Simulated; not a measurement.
# Nb2P2, PBEsol: a self-consistent calculation at fixed positions

Program: an electronic-structure code (development build), plane waves with its own PAW datasets. The cell is strained, with displaced atoms. It was generated, and needn't be a real material.

## Input

Lengths are in Å, energies in eV and positions fractional. Keys for the starting density, mixing and convergence are left out.

```yaml
crystal:
  lattice:
    - [-0.017005, 3.296605, 0.008119]
    - [3.364097, -0.017005, 0.018125]
    - [1.642529, 1.625907, -5.695843]
  atoms:
    - { symbol: Nb, position: [0.014034, 0.908038, 0.98486] }
    - { symbol: Nb, position: [0.819604, 0.336601, 0.498855] }
    - { symbol: P, position: [0.44247, 0.427525, 0.995297] }
    - { symbol: P, position: [0.294495, 0.804419, 0.520004] }
kpoints:
  mp_grid: { grid: [6, 6, 3], shift: [0.0, 0.0, 0.5] }
magnetization:
  spin_polarized: false
scf:
  occupations: { method: fermi_dirac }
  lower_state_search: "off"
hamiltonian:
  pseudopotentials: { kind: paw }
  xc: pbesol
basis:
  ecutwfc: 420
```

## Result

- Free energy: -10471.3505 eV per cell, -2617.8376 eV per atom (its zero depends on the PAW datasets)
- Energy extrapolated to zero smearing: -10471.3046 eV per cell
- Valence electrons: 36
- k-points at the start of the run: 56
- Spin: not polarised

Electrons near each atom are the smooth valence density's integral over a sphere (radii in Å: Nb 1.40, P 1.39). The spheres may overlap, only waves up to 11 Å⁻¹ are summed, and the values aren't ionic charges.

| Atom | Electrons |
|---|---|
| Nb 1 | 11.86 |
| Nb 2 | 11.76 |
| P 3 | 5.30 |
| P 4 | 5.21 |

Long-wave Fourier components of the smooth valence density, as its integral over the cell times exp(-iG·r), in electrons:

| h k l | d, Å | Re | Im |
|---|---|---|---|
| 0 0 1 | 5.709 | -0.01 | 1.51 |
| 0 1 0 | 3.236 | 1.17 | -1.19 |
| 0 1 1 | 3.217 | 6.76 | 8.10 |
| 1 0 0 | 3.171 | 7.86 | 3.19 |
| 1 0 1 | 3.163 | 3.14 | -5.48 |
| 0 0 2 | 2.854 | 16.0 | 1.01 |
| 0 1 -1 | 2.534 | 6.42 | 5.62 |
| 0 1 2 | 2.507 | 0.76 | -0.49 |
| 1 0 -1 | 2.498 | 2.12 | -5.20 |
| 1 0 2 | 2.486 | 6.02 | 3.95 |
| 1 -1 0 | 2.367 | -1.05 | -3.68 |
| 1 1 1 | 2.342 | 1.26 | 7.82 |
| 1 -1 1 | 2.189 | 9.09 | -1.88 |
| 1 -1 -1 | 2.183 | 8.59 | -2.49 |

This state isn't known to be the ground state.
